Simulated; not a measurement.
# Ag2Sn4Na2Tl2, a composed functional: a self-consistent calculation at fixed positions

Program: an electronic-structure code (development build), plane waves with its own PAW datasets. The cell is a stack of two films. It was generated, and needn't be a real material.

## Input

Lengths are in Å, energies in eV and positions fractional. Keys for the starting density, mixing and convergence are left out.

```yaml
crystal:
  lattice:
    - [5.616994, -0.106848, -0.003013]
    - [2.715926, 4.666979, -0.0048]
    - [-0.005247, -0.006618, 9.701705]
  atoms:
    - { symbol: Ag, position: [0.795022, 0.820576, 0.362992] }
    - { symbol: Ag, position: [0.30319, 0.832198, 0.366276] }
    - { symbol: Sn, position: [0.291669, 0.332573, 0.260607] }
    - { symbol: Sn, position: [0.941892, 0.014103, 0.088882] }
    - { symbol: Sn, position: [0.812933, 0.315287, 0.467982] }
    - { symbol: Sn, position: [0.630128, 0.653733, 0.08219] }
    - { symbol: Na, position: [0.222029, 0.664197, 0.822632] }
    - { symbol: Na, position: [0.874762, 0.342574, 0.707438] }
    - { symbol: Tl, position: [0.554751, 0.004794, 0.920621] }
    - { symbol: Tl, position: [0.516532, 0.007026, 0.607594] }
kpoints:
  mp_grid: { grid: [4, 4, 2], shift: [0.5, 0.5, 0.5] }
magnetization:
  spin_polarized: false
scf:
  occupations: { method: fermi_dirac }
  lower_state_search: "off"
hamiltonian:
  pseudopotentials: { kind: paw }
  xc: { exchange: { pbe: 0.31, slater: 0.69 }, correlation: pbe }
basis:
  ecutwfc: 420
```

## Result

- Free energy: -63737.8719 eV per cell, -6373.7872 eV per atom (its zero depends on the PAW datasets)
- Energy extrapolated to zero smearing: -63737.8023 eV per cell
- Valence electrons: 138
- k-points at the start of the run: 16
- Spin: not polarised

Electrons near each atom are the smooth valence density's integral over a sphere (radii in Å: Ag 1.40, Sn 1.40, Na 1.40, Tl 1.40). The spheres may overlap, only waves up to 11 Å⁻¹ are summed, and the values aren't ionic charges.

| Atom | Electrons |
|---|---|
| Ag 1 | 18.13 |
| Ag 2 | 18.08 |
| Sn 3 | 12.11 |
| Sn 4 | 12.19 |
| Sn 5 | 12.25 |
| Sn 6 | 12.40 |
| Na 7 | 8.26 |
| Na 8 | 8.49 |
| Tl 9 | 11.59 |
| Tl 10 | 11.30 |

Long-wave Fourier components of the smooth valence density, as its integral over the cell times exp(-iG·r), in electrons:

| h k l | d, Å | Re | Im |
|---|---|---|---|
| 0 0 1 | 9.702 | -12.5 | -27.1 |
| 1 0 0 | 4.909 | -9.17 | 14.1 |
| 0 0 2 | 4.851 | 1.85 | 19.0 |
| 1 1 0 | 4.745 | -4.87 | -6.74 |
| 0 1 0 | 4.718 | 21.0 | 16.1 |
| 1 0 -1 | 4.380 | 0.18 | 1.47 |
| 1 0 1 | 4.379 | -5.14 | -4.67 |
| 1 1 -1 | 4.265 | 0.78 | 7.97 |
| 1 1 1 | 4.260 | 3.94 | 7.01 |
| 0 1 -1 | 4.245 | -14.9 | 7.58 |
| 0 1 1 | 4.240 | 12.9 | -1.22 |
| 1 0 -2 | 3.451 | -17.5 | 24.2 |
| 1 0 2 | 3.450 | 8.24 | 20.1 |
| 1 1 -2 | 3.395 | 16.1 | -10.1 |

This state isn't known to be the ground state.
